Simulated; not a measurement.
# CuCoP2O7As, r2SCAN: a self-consistent calculation at fixed positions

Program: an electronic-structure code (development build), plane waves with its own PAW datasets. The cell is a crystal's, with a point defect. It was generated, and needn't be a real material.

## Input

Lengths are in Å, energies in eV and positions fractional. Keys for the starting density, mixing and convergence are left out.

```yaml
crystal:
  lattice:
    - [1.828937, -4.419304, -0.030971]
    - [2.776135, 2.2334, 4.446325]
    - [-2.751205, -2.171052, 4.414948]
  atoms:
    - { symbol: Cu, position: [0.722287, 0.902262, 0.536362] }
    - { symbol: Co, position: [0.747041, 0.312806, 0.878721] }
    - { symbol: P, position: [0.30022, 0.402513, 0.435317] }
    - { symbol: P, position: [0.145505, 0.818466, 0.016495] }
    - { symbol: O, position: [0.003786, 0.237653, 0.589073] }
    - { symbol: O, position: [0.470712, 0.279808, 0.260627] }
    - { symbol: O, position: [0.500357, 0.547408, 0.587257] }
    - { symbol: O, position: [0.220717, 0.534232, 0.132988] }
    - { symbol: O, position: [0.441086, 0.974057, 0.859026] }
    - { symbol: O, position: [0.980434, 0.661029, 0.867826] }
    - { symbol: O, position: [0.922874, 0.993846, 0.145783] }
    - { symbol: As, position: [0.233746, 0.215375, 0.867714] }
kpoints:
  mp_grid: { grid: [4, 4, 4], shift: [0.5, 0.0, 0.5] }
magnetization:
  spin_polarized: false
scf:
  occupations: { method: gaussian, width: 0.0825 }
  lower_state_search: "off"
hamiltonian:
  pseudopotentials: { kind: paw }
  xc: r2scan
total_charge: -1
basis:
  ecutwfc: 500
```

## Result

- Free energy: -22104.2148 eV per cell, -1842.0179 eV per atom (its zero depends on the PAW datasets)
- Energy extrapolated to zero smearing: -22104.2034 eV per cell
- Valence electrons: 104
- k-points at the start of the run: 32
- Spin: not polarised

Electrons near each atom are the smooth valence density's integral over a sphere (radii in Å: Cu 1.40, Co 1.39, P 1.39, O 0.95, As 1.40). The spheres may overlap, only waves up to 11 Å⁻¹ are summed, and the values aren't ionic charges.

| Atom | Electrons |
|---|---|
| Cu 1 | 18.31 |
| Co 2 | 16.64 |
| P 3 | 8.47 |
| P 4 | 8.41 |
| O 5 | 5.95 |
| O 6 | 5.89 |
| O 7 | 5.82 |
| O 8 | 5.79 |
| O 9 | 6.01 |
| O 10 | 5.90 |
| O 11 | 5.72 |
| As 12 | 15.14 |

Long-wave Fourier components of the smooth valence density, as its integral over the cell times exp(-iG·r), in electrons:

| h k l | d, Å | Re | Im |
|---|---|---|---|
| 0 1 0 | 5.411 | 6.33 | -18.0 |
| 0 0 1 | 5.369 | 7.75 | 22.4 |
| 1 0 0 | 4.596 | -0.28 | 8.83 |
| 0 1 1 | 4.430 | 2.06 | -13.0 |
| 1 -1 0 | 3.974 | 9.07 | 9.67 |
| 1 0 1 | 3.930 | 2.12 | -14.1 |
| 0 1 -1 | 3.396 | -15.8 | -16.2 |
| 1 -1 -1 | 3.204 | -19.9 | -18.8 |
| 1 -1 1 | 3.184 | -14.3 | -29.9 |
| 1 1 1 | 3.175 | 24.8 | -14.2 |
| 1 0 -1 | 3.173 | 15.5 | -15.0 |
| 1 1 0 | 3.167 | -5.20 | 11.5 |
| 0 2 1 | 2.716 | -12.2 | -21.7 |
| 0 2 0 | 2.706 | -7.30 | 14.7 |

This state isn't known to be the ground state.
